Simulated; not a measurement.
# PdH3EuF2S2Er2, a composed functional +U: a self-consistent calculation at fixed positions

Program: an electronic-structure code (development build), plane waves with its own PAW datasets. The cell is a stack of two films. It was generated, and needn't be a real material.

## Input

Lengths are in Å, energies in eV and positions fractional. Keys for the starting density, mixing and convergence are left out.

```yaml
crystal:
  lattice:
    - [3.859157, -0.007791, 0.008255]
    - [0.007791, -3.878085, -0.010654]
    - [0.024173, 0.031199, 11.267001]
  atoms:
    - { symbol: Pd, position: [0.994459, 0.967085, 0.256166] }
    - { symbol: H, position: [0.475039, 0.943837, 0.260722] }
    - { symbol: H, position: [0.987543, 0.952932, 0.076927] }
    - { symbol: H, position: [0.970376, 0.449037, 0.262822] }
    - { symbol: Eu, position: [0.483544, 0.443842, 0.090516] }
    - { symbol: F, position: [0.779778, 0.281608, 0.662979] }
    - { symbol: F, position: [0.281915, 0.80173, 0.660063] }
    - { symbol: S, position: [0.728008, 0.784627, 0.459393] }
    - { symbol: S, position: [0.272995, 0.264102, 0.883743] }
    - { symbol: Er, position: [0.771546, 0.775855, 0.808298] }
    - { symbol: Er, position: [0.274025, 0.269087, 0.515172] }
kpoints:
  mp_grid: { grid: [5, 5, 2], shift: [0.5, 0.5, 0.0] }
magnetization:
  spin_polarized: false
scf:
  occupations: { method: fermi_dirac }
hamiltonian:
  pseudopotentials: { kind: paw }
  xc: { exchange: b88, correlation: pbe }
  hubbard:
    projectors: atomic
    sites:
      - { species: Er, l: f, u_eff: 3.47 }
      - { species: Eu, l: f, u_eff: 5.19 }
basis:
  ecutwfc: 420
```

## Result

- Free energy: -43501.1378 eV per cell, -3954.6489 eV per atom (its zero depends on the PAW datasets)
- Energy extrapolated to zero smearing: -43500.9951 eV per cell
- Valence electrons: 108
- k-points at the start of the run: 26
- Spin: not polarised

Electrons near each atom are the smooth valence density's integral over a sphere (radii in Å: Pd 1.40, H 0.66, Eu 1.40, F 0.96, S 1.32, Er 1.40). The spheres may overlap, only waves up to 11 Å⁻¹ are summed, and the values aren't ionic charges.

| Atom | Electrons |
|---|---|
| Pd 1 | 17.30 |
| H 2 | 0.60 |
| H 3 | 0.59 |
| H 4 | 0.60 |
| Eu 5 | 14.66 |
| F 6 | 6.70 |
| F 7 | 6.70 |
| S 8 | 5.37 |
| S 9 | 5.45 |
| Er 10 | 19.95 |
| Er 11 | 19.93 |

Eigenvalues of the Hubbard occupation matrices (for one spin):

- Eu 5 4f: 0.01 0.01 0.01 0.18 1.00 1.00 1.00
- Er 10 4f: 0.01 0.96 0.96 0.97 1.00 1.00 1.00
- Er 11 4f: 0.01 0.85 0.98 0.99 1.00 1.00 1.00

Long-wave Fourier components of the smooth valence density, as its integral over the cell times exp(-iG·r), in electrons:

| h k l | d, Å | Re | Im |
|---|---|---|---|
| 0 0 1 | 11.267 | -8.50 | 7.42 |
| 0 0 2 | 5.633 | -7.73 | -7.39 |
| 0 1 0 | 3.878 | 5.25 | -1.37 |
| 1 0 0 | 3.859 | 1.58 | -0.63 |
| 0 0 3 | 3.756 | -22.8 | 1.72 |
| 0 1 -1 | 3.673 | 2.08 | 17.9 |
| 0 1 1 | 3.661 | -16.4 | 7.45 |
| 1 0 1 | 3.656 | -16.3 | 8.75 |
| 1 0 -1 | 3.646 | 4.71 | 21.0 |
| 0 1 -2 | 3.203 | -4.22 | -37.6 |
| 1 0 2 | 3.190 | -32.5 | -14.1 |
| 0 1 2 | 3.186 | -33.3 | -17.1 |
| 1 0 -2 | 3.177 | -7.69 | -35.2 |
| 0 0 4 | 2.817 | 13.0 | -17.4 |

This state isn't known to be the ground state.
